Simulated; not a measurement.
# Li2Pt4, PBE: a self-consistent calculation at fixed positions

Program: an electronic-structure code (development build), plane waves with its own PAW datasets. The cell matches entry 4123950 of the Crystallography Open Database, at 1.022 times its volume per atom.

## Input

Lengths are in Å, energies in eV and positions fractional. Keys for the starting density, mixing and convergence are left out.

```yaml
crystal:
  lattice:
    - [0.0, 3.827536, 3.827536]
    - [3.827536, 0.0, 3.827536]
    - [3.827536, 3.827536, 0.0]
  atoms:
    - { symbol: Li, position: [0.0, 0.0, 0.0] }
    - { symbol: Li, position: [0.25, 0.25, 0.25] }
    - { symbol: Pt, position: [0.625, 0.625, 0.625] }
    - { symbol: Pt, position: [0.125, 0.625, 0.625] }
    - { symbol: Pt, position: [0.625, 0.625, 0.125] }
    - { symbol: Pt, position: [0.625, 0.125, 0.625] }
kpoints:
  mp_grid: { grid: [4, 4, 4], shift: [0.0, 0.0, 0.0] }
magnetization:
  spin_polarized: false
scf:
  occupations: { method: fermi_dirac, width: 0.08 }
  lower_state_search: "off"
hamiltonian:
  pseudopotentials: { kind: paw }
  xc: pbe
basis:
  ecutwfc: 420
```

## Result

- Free energy: -50503.4643 eV per cell, -8417.2440 eV per atom (its zero depends on the PAW datasets)
- Energy extrapolated to zero smearing: -50503.4150 eV per cell
- Valence electrons: 78
- k-points at the start of the run: 8
- Spin: not polarised

Electrons near each atom are the smooth valence density's integral over a sphere (radii in Å: Li 1.40, Pt 1.40). The spheres may overlap, only waves up to 11 Å⁻¹ are summed, and the values aren't ionic charges.

| Atom | Electrons |
|---|---|
| Li 1 | 2.43 |
| Li 2 | 2.43 |
| Pt 3 | 16.93 |
| Pt 4 | 16.93 |
| Pt 5 | 16.93 |
| Pt 6 | 16.93 |

Long-wave Fourier components of the smooth valence density, as its integral over the cell times exp(-iG·r), in electrons:

| h k l | d, Å | Re | Im |
|---|---|---|---|
| 0 1 0 | 4.420 | -17.7 | 17.7 |
| 1 0 0 | 4.420 | -17.7 | 17.7 |
| 0 0 1 | 4.420 | -17.7 | 17.7 |
| 1 1 1 | 4.420 | -17.7 | -17.7 |
| 1 -1 0 | 2.707 | 3.26 | 0.00 |
| 0 1 -1 | 2.707 | 3.26 | 0.00 |
| 1 0 -1 | 2.707 | 3.26 | 0.00 |
| 1 2 1 | 2.707 | 3.26 | 0.00 |
| 2 1 1 | 2.707 | 3.26 | 0.00 |
| 1 1 2 | 2.707 | 3.26 | 0.00 |
| 0 2 1 | 2.308 | 12.9 | 12.9 |
| 1 1 -1 | 2.308 | 12.9 | -12.9 |
| 1 2 0 | 2.308 | 12.9 | 12.9 |
| 1 -1 1 | 2.308 | 12.9 | -12.9 |

This state isn't known to be the ground state.
